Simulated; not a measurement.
# Sb2Na2Ti2O, LDA: a self-consistent calculation at fixed positions

Program: an electronic-structure code (development build), plane waves with its own PAW datasets. The cell is strained, with displaced atoms. It was generated, and needn't be a real material.

## Input

Lengths are in Å, energies in eV and positions fractional. Keys for the starting density, mixing and convergence are left out.

```yaml
crystal:
  lattice:
    - [0.000234, 4.180128, -0.000341]
    - [4.179993, 0.000234, 0.000571]
    - [2.088976, 2.090861, -8.330739]
  atoms:
    - { symbol: Sb, position: [0.111089, 0.156881, 0.747602] }
    - { symbol: Sb, position: [0.839108, 0.880617, 0.24285] }
    - { symbol: Na, position: [0.327145, 0.306587, 0.372246] }
    - { symbol: Na, position: [0.695334, 0.699468, 0.623333] }
    - { symbol: Ti, position: [0.473372, 0.014694, 0.997407], spin: 1, spin_axis: [-0.06941, -0.96235, 0.2628] }
    - { symbol: Ti, position: [0.959318, 0.517847, 0.02228], spin: 1, spin_axis: [0.74486, -0.50398, 0.43726] }
    - { symbol: O, position: [0.495863, 0.532314, 0.988877] }
kpoints:
  mp_grid: { grid: [5, 5, 2], shift: [0.5, 0.5, 0.5] }
magnetization:
  noncollinear: true
  spin_orbit: false
scf:
  occupations: { method: fermi_dirac }
hamiltonian:
  pseudopotentials: { kind: paw }
  xc: lda
basis:
  ecutwfc: 420
```

## Result

- Free energy: -21065.8430 eV per cell, -3009.4061 eV per atom (its zero depends on the PAW datasets)
- Energy extrapolated to zero smearing: -21065.7779 eV per cell
- Valence electrons: 78
- k-points at the start of the run: 25
- Spin: spinor wavefunctions, with every site's spin moment under 0.01 μB

Electrons near each atom are the smooth valence density's integral over a sphere (radii in Å: Sb 1.40, Na 1.40, Ti 1.40, O 0.95). The spheres may overlap, only waves up to 11 Å⁻¹ are summed, and the values aren't ionic charges.

| Atom | Electrons |
|---|---|
| Sb 1 | 13.21 |
| Sb 2 | 13.32 |
| Na 3 | 8.32 |
| Na 4 | 8.31 |
| Ti 5 | 11.00 |
| Ti 6 | 11.03 |
| O 7 | 5.66 |

Long-wave Fourier components of the smooth valence density, as its integral over the cell times exp(-iG·r), in electrons:

| h k l | d, Å | Re | Im |
|---|---|---|---|
| 0 0 1 | 8.331 | 16.3 | -1.09 |
| 0 0 2 | 4.165 | 0.19 | -2.83 |
| 1 0 1 | 4.055 | 6.23 | 2.34 |
| 0 1 0 | 4.055 | 4.34 | -0.36 |
| 1 0 0 | 4.054 | 3.14 | 3.35 |
| 0 1 1 | 4.054 | 5.76 | 0.76 |
| 0 1 -1 | 3.340 | -6.51 | 1.97 |
| 1 0 2 | 3.340 | -3.75 | -5.76 |
| 1 0 -1 | 3.340 | -6.65 | -0.82 |
| 0 1 2 | 3.339 | -3.04 | 3.66 |
| 1 1 1 | 2.956 | 20.5 | -0.96 |
| 1 -1 0 | 2.956 | 20.7 | 0.65 |
| 1 1 0 | 2.786 | -21.3 | -1.49 |
| 1 -1 1 | 2.786 | -18.9 | -1.82 |

This state isn't known to be the ground state.
